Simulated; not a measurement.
# La2B4C4, HSE06: a self-consistent calculation at fixed positions

Program: an electronic-structure code (development build), plane waves with its own PAW datasets. The cell matches entry 1526157 of the Crystallography Open Database, at 1.017 times its volume per atom.

## Input

Lengths are in Å, energies in eV and positions fractional. Keys for the starting density, mixing and convergence are left out.

```yaml
crystal:
  lattice:
    - [5.431695, 0.0, 0.0]
    - [0.0, 5.431695, 0.0]
    - [0.0, 0.0, 3.980461]
  atoms:
    - { symbol: La, position: [0.0, 0.0, 0.0] }
    - { symbol: La, position: [0.5, 0.5, 0.0] }
    - { symbol: B, position: [0.3613, 0.8613, 0.5] }
    - { symbol: B, position: [0.1387, 0.3613, 0.5] }
    - { symbol: B, position: [0.6387, 0.1387, 0.5] }
    - { symbol: B, position: [0.8613, 0.6387, 0.5] }
    - { symbol: C, position: [0.1601, 0.6601, 0.5] }
    - { symbol: C, position: [0.3399, 0.1601, 0.5] }
    - { symbol: C, position: [0.8399, 0.3399, 0.5] }
    - { symbol: C, position: [0.6601, 0.8399, 0.5] }
kpoints:
  mp_grid: { grid: [2, 2, 3], shift: [0, 0, 0] }
magnetization:
  spin_polarized: false
scf:
  occupations: { method: cold, width: 0.0538 }
hamiltonian:
  pseudopotentials: { kind: paw }
  xc: hse06
basis:
  ecutwfc: 420
```

## Result

The hybrid ran on the mesh above. Its free energy and density were then corrected to a 4×4×5 mesh, by adding the change that a PBE run showed between the two meshes.

- Free energy: -14141.6545 eV per cell, -1414.1654 eV per atom (its zero depends on the PAW datasets)
- Valence electrons: 50
- k-points at the start of the run: 6
- Spin: not polarised

Electrons near each atom are the smooth valence density's integral over a sphere (radii in Å: La 1.40, B 1.15, C 1.06). The spheres may overlap, only waves up to 11 Å⁻¹ are summed, and the values aren't ionic charges.

| Atom | Electrons |
|---|---|
| La 1 | 8.23 |
| La 2 | 8.23 |
| B 3 | 3.69 |
| B 4 | 3.69 |
| B 5 | 3.69 |
| B 6 | 3.69 |
| C 7 | 4.25 |
| C 8 | 4.25 |
| C 9 | 4.25 |
| C 10 | 4.25 |

Long-wave Fourier components of the smooth valence density, as its integral over the cell times exp(-iG·r), in electrons:

| h k l | d, Å | Re | Im |
|---|---|---|---|
| 0 0 1 | 3.981 | -7.96 | 0.00 |
| 1 1 0 | 3.841 | 4.89 | 0.00 |
| 1 -1 0 | 3.841 | 4.89 | 0.00 |
| 1 1 1 | 2.764 | 11.3 | 0.00 |
| 1 1 -1 | 2.764 | 11.3 | 0.00 |
| 1 -1 1 | 2.764 | 11.3 | 0.00 |
| 1 -1 -1 | 2.764 | 11.3 | 0.00 |
| 0 2 0 | 2.716 | 1.85 | 0.00 |
| 2 0 0 | 2.716 | 1.85 | 0.00 |
| 1 2 0 | 2.429 | -2.91 | 0.00 |
| 1 -2 0 | 2.429 | 2.91 | 0.00 |
| 2 1 0 | 2.429 | 2.91 | 0.00 |
| 2 -1 0 | 2.429 | -2.91 | 0.00 |
| 0 2 1 | 2.243 | 7.57 | 0.00 |

This state isn't known to be the ground state.
